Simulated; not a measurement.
# CH4, PBE: a self-consistent calculation at fixed positions

Program: an electronic-structure code (development build), plane waves with its own PAW datasets. The system is an isolated atom, molecule or cluster in a periodic box.

## Input

Lengths are in Å, energies in eV and positions fractional. Keys for the starting density, mixing and convergence are left out.

```yaml
crystal:
  lattice:
    - [10.153115, 0.0, 0.0]
    - [0.0, 10.157594, 0.0]
    - [0.0, 0.0, 10.085075]
  atoms:
    - { symbol: C, position: [0.497970413, 0.488468256, 0.480929506] }
    - { symbol: H, position: [0.577717289, 0.490225693, 0.425131655] }
    - { symbol: H, position: [0.422282711, 0.452059113, 0.4311185] }
    - { symbol: H, position: [0.47571347, 0.577903517, 0.499804013] }
    - { symbol: H, position: [0.511090604, 0.422096483, 0.574868345] }
kpoints:
  mp_grid: { grid: [1, 1, 1], shift: [0.0, 0.0, 0.0] }
magnetization:
  spin_polarized: false
scf:
  occupations: { method: fermi_dirac }
  lower_state_search: "off"
hamiltonian:
  pseudopotentials: { kind: paw }
  xc: pbe
basis:
  ecutwfc: 420
```

## Result

- Free energy: -314.7020 eV per cell, -62.9404 eV per atom (its zero depends on the PAW datasets)
- Energy extrapolated to zero smearing: -314.7020 eV per cell
- Valence electrons: 8
- k-points at the start of the run: 1
- Spin: not polarised

Electrons near each atom are the smooth valence density's integral over a sphere (radii in Å: C 1.06, H 0.66). The spheres may overlap, only waves up to 11 Å⁻¹ are summed, and the values aren't ionic charges.

| Atom | Electrons |
|---|---|
| C 1 | 4.91 |
| H 2 | 1.01 |
| H 3 | 1.01 |
| H 4 | 1.06 |
| H 5 | 0.78 |

Long-wave Fourier components of the smooth valence density, as its integral over the cell times exp(-iG·r), in electrons:

| h k l | d, Å | Re | Im |
|---|---|---|---|
| 0 1 0 | 10.158 | -7.40 | -0.63 |
| 1 0 0 | 10.153 | -7.45 | -0.12 |
| 0 0 1 | 10.085 | -7.35 | -0.85 |
| 1 1 0 | 7.181 | 6.88 | 0.66 |
| 1 -1 0 | 7.181 | 6.90 | -0.47 |
| 0 1 1 | 7.157 | 6.82 | 1.37 |
| 0 1 -1 | 7.157 | 6.80 | -0.32 |
| 1 0 1 | 7.155 | 6.83 | 0.86 |
| 1 0 -1 | 7.155 | 6.88 | -0.61 |
| 1 1 1 | 5.850 | -6.36 | -1.26 |
| 1 1 -1 | 5.850 | -6.34 | 0.11 |
| 1 -1 1 | 5.850 | -6.32 | -0.41 |
| 1 -1 -1 | 5.850 | -6.38 | 1.15 |
| 0 2 0 | 5.079 | 5.88 | 1.07 |

This state isn't known to be the ground state.
